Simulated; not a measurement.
# Ge6Lu6B2Cl, PBEsol: a self-consistent calculation at fixed positions

Program: an electronic-structure code (development build), plane waves with its own PAW datasets. The cell is a crystal's, with a point defect. It was generated, and needn't be a real material.

## Input

Lengths are in Å, energies in eV and positions fractional. Keys for the starting density, mixing and convergence are left out.

```yaml
crystal:
  lattice:
    - [2.722706, 2.751365, 0.000881]
    - [2.700768, -2.729565, -0.00841]
    - [0.0237, -0.029061, -17.110917]
  atoms:
    - { symbol: Ge, position: [0.592149, 0.404598, 0.756941] }
    - { symbol: Ge, position: [0.413724, 0.62764, 0.242176] }
    - { symbol: Lu, position: [0.570649, 0.427103, 0.60539] }
    - { symbol: Lu, position: [0.420286, 0.5783, 0.102385] }
    - { symbol: Lu, position: [0.419394, 0.567513, 0.39367] }
    - { symbol: Lu, position: [0.580705, 0.418376, 0.894333] }
    - { symbol: Ge, position: [0.114363, 0.892363, 0.587374] }
    - { symbol: Ge, position: [0.931189, 0.066669, 0.086628] }
    - { symbol: Ge, position: [0.903462, 0.105955, 0.41672] }
    - { symbol: Ge, position: [0.077587, 0.891042, 0.911614] }
    - { symbol: B, position: [0.989111, 0.022567, 0.50469] }
    - { symbol: B, position: [0.012876, 0.016165, 0.999689] }
    - { symbol: Lu, position: [0.097084, 0.86702, 0.749292] }
    - { symbol: Lu, position: [0.920696, 0.089395, 0.251825] }
    - { symbol: Cl, position: [0.595546, 0.934414, 0.004354] }
kpoints:
  mp_grid: { grid: [5, 5, 1], shift: [0.5, 0.5, 0.0] }
magnetization:
  spin_polarized: false
scf:
  occupations: { method: fermi_dirac }
  lower_state_search: "off"
hamiltonian:
  pseudopotentials: { kind: paw }
  xc: pbesol
basis:
  ecutwfc: 420
```

## Result

- Free energy: -114544.5129 eV per cell, -7636.3009 eV per atom (its zero depends on the PAW datasets)
- Energy extrapolated to zero smearing: -114544.4242 eV per cell
- Valence electrons: 247
- k-points at the start of the run: 13
- Spin: not polarised

Electrons near each atom are the smooth valence density's integral over a sphere (radii in Å: Ge 1.40, Lu 1.40, B 1.15, Cl 1.28). The spheres may overlap, only waves up to 11 Å⁻¹ are summed, and the values aren't ionic charges.

| Atom | Electrons |
|---|---|
| Ge 1 | 13.59 |
| Ge 2 | 13.54 |
| Lu 3 | 23.13 |
| Lu 4 | 23.47 |
| Lu 5 | 23.08 |
| Lu 6 | 23.34 |
| Ge 7 | 14.02 |
| Ge 8 | 14.58 |
| Ge 9 | 13.98 |
| Ge 10 | 14.12 |
| B 11 | 4.11 |
| B 12 | 5.00 |
| Lu 13 | 23.10 |
| Lu 14 | 23.06 |
| Cl 15 | 7.31 |

Long-wave Fourier components of the smooth valence density, as its integral over the cell times exp(-iG·r), in electrons:

| h k l | d, Å | Re | Im |
|---|---|---|---|
| 0 0 1 | 17.111 | 7.86 | 0.64 |
| 0 0 2 | 8.555 | -13.7 | -0.17 |
| 0 0 3 | 5.704 | 3.57 | -0.68 |
| 0 0 4 | 4.278 | -25.0 | -2.62 |
| 1 0 0 | 3.871 | -17.1 | -1.57 |
| 0 1 0 | 3.840 | -12.8 | 8.85 |
| 1 0 -1 | 3.776 | -1.19 | 4.67 |
| 1 0 1 | 3.775 | -4.38 | 1.63 |
| 0 1 1 | 3.750 | 2.61 | -0.84 |
| 0 1 -1 | 3.743 | 6.33 | 9.79 |
| 1 0 -2 | 3.527 | -8.14 | 1.78 |
| 1 0 2 | 3.526 | -18.6 | 4.02 |
| 0 1 2 | 3.509 | 0.06 | -5.28 |
| 0 1 -2 | 3.497 | -10.8 | -1.83 |

This state isn't known to be the ground state.
